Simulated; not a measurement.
# Ru4Ga12, a composed functional: a self-consistent calculation at fixed positions

Program: an electronic-structure code (development build), plane waves with its own PAW datasets. The cell is strained, with displaced atoms. It was generated, and needn't be a real material.

## Input

Lengths are in Å, energies in eV and positions fractional. Keys for the starting density, mixing and convergence are left out.

```yaml
crystal:
  lattice:
    - [6.276466, 0.043034, -0.073564]
    - [0.043034, 6.775101, -0.046148]
    - [-0.076215, -0.047812, 6.684697]
  atoms:
    - { symbol: Ru, position: [0.346052, 0.332488, 0.025424], spin: 2.0 }
    - { symbol: Ru, position: [0.150306, 0.836922, 0.500145], spin: 2.0 }
    - { symbol: Ru, position: [0.673387, 0.645458, 0.992798], spin: 2.0 }
    - { symbol: Ru, position: [0.828172, 0.161055, 0.479846], spin: 2.0 }
    - { symbol: Ga, position: [0.015368, 0.529457, 0.012816] }
    - { symbol: Ga, position: [0.986246, 0.511575, 0.499844] }
    - { symbol: Ga, position: [0.483811, 0.023165, 0.493574] }
    - { symbol: Ga, position: [0.50269, 0.014087, 0.994733] }
    - { symbol: Ga, position: [0.172333, 0.168231, 0.281221] }
    - { symbol: Ga, position: [0.332254, 0.657141, 0.778255] }
    - { symbol: Ga, position: [0.842657, 0.797721, 0.264142] }
    - { symbol: Ga, position: [0.645279, 0.355231, 0.761365] }
    - { symbol: Ga, position: [0.650108, 0.342283, 0.232712] }
    - { symbol: Ga, position: [0.857711, 0.85163, 0.733586] }
    - { symbol: Ga, position: [0.346519, 0.671082, 0.243943] }
    - { symbol: Ga, position: [0.141027, 0.170417, 0.742718] }
kpoints:
  mp_grid: { grid: [3, 3, 3], shift: [0.0, 0.0, 0.0] }
magnetization:
  spin_polarized: true
scf:
  occupations: { method: tetrahedron }
hamiltonian:
  pseudopotentials: { kind: paw }
  xc:
    exchange: { pbe: { weight: 1.0, kappa: 0.605, mu: 0.1221 } }
    correlation: { pbe: 1.0 }
basis:
  ecutwfc: 420
```

## Result

- Free energy: -68053.9348 eV per cell, -4253.3709 eV per atom (its zero depends on the PAW datasets)
- Valence electrons: 220
- k-points at the start of the run: 14
- Spin: collinear, with every site's spin moment under 0.01 μB

Electrons near each atom are the smooth valence density's integral over a sphere (radii in Å: Ru 1.40, Ga 1.40). The spheres may overlap, only waves up to 11 Å⁻¹ are summed, and the values aren't ionic charges.

| Atom | Electrons |
|---|---|
| Ru 1 | 15.55 |
| Ru 2 | 15.50 |
| Ru 3 | 15.51 |
| Ru 4 | 15.40 |
| Ga 5 | 12.35 |
| Ga 6 | 12.06 |
| Ga 7 | 12.20 |
| Ga 8 | 12.02 |
| Ga 9 | 12.22 |
| Ga 10 | 12.07 |
| Ga 11 | 12.29 |
| Ga 12 | 12.08 |
| Ga 13 | 12.38 |
| Ga 14 | 12.09 |
| Ga 15 | 12.12 |
| Ga 16 | 12.01 |

Long-wave Fourier components of the smooth valence density, as the integral over the cell of the density times exp(-iG·r), in electrons:

| h k l | d, Å | Re | Im |
|---|---|---|---|
| 0 1 0 | 6.774 | -4.63 | 0.40 |
| 0 0 1 | 6.683 | -0.56 | -4.49 |
| 1 0 0 | 6.275 | 0.53 | -0.73 |
| 0 1 -1 | 4.790 | -30.9 | -0.74 |
| 0 1 1 | 4.725 | -33.8 | 3.94 |
| 1 1 0 | 4.633 | -4.62 | 5.98 |
| 1 0 -1 | 4.628 | -31.0 | -3.07 |
| 1 -1 0 | 4.574 | -2.54 | -13.1 |
| 1 0 1 | 4.523 | -32.1 | 2.16 |
| 1 1 -1 | 3.856 | -27.1 | -3.22 |
| 1 -1 -1 | 3.788 | 30.0 | -1.18 |
| 1 1 1 | 3.762 | -26.1 | 7.42 |
| 1 -1 1 | 3.761 | 23.9 | 2.38 |
| 0 2 0 | 3.387 | -17.1 | -11.1 |

This state isn't known to be the ground state.
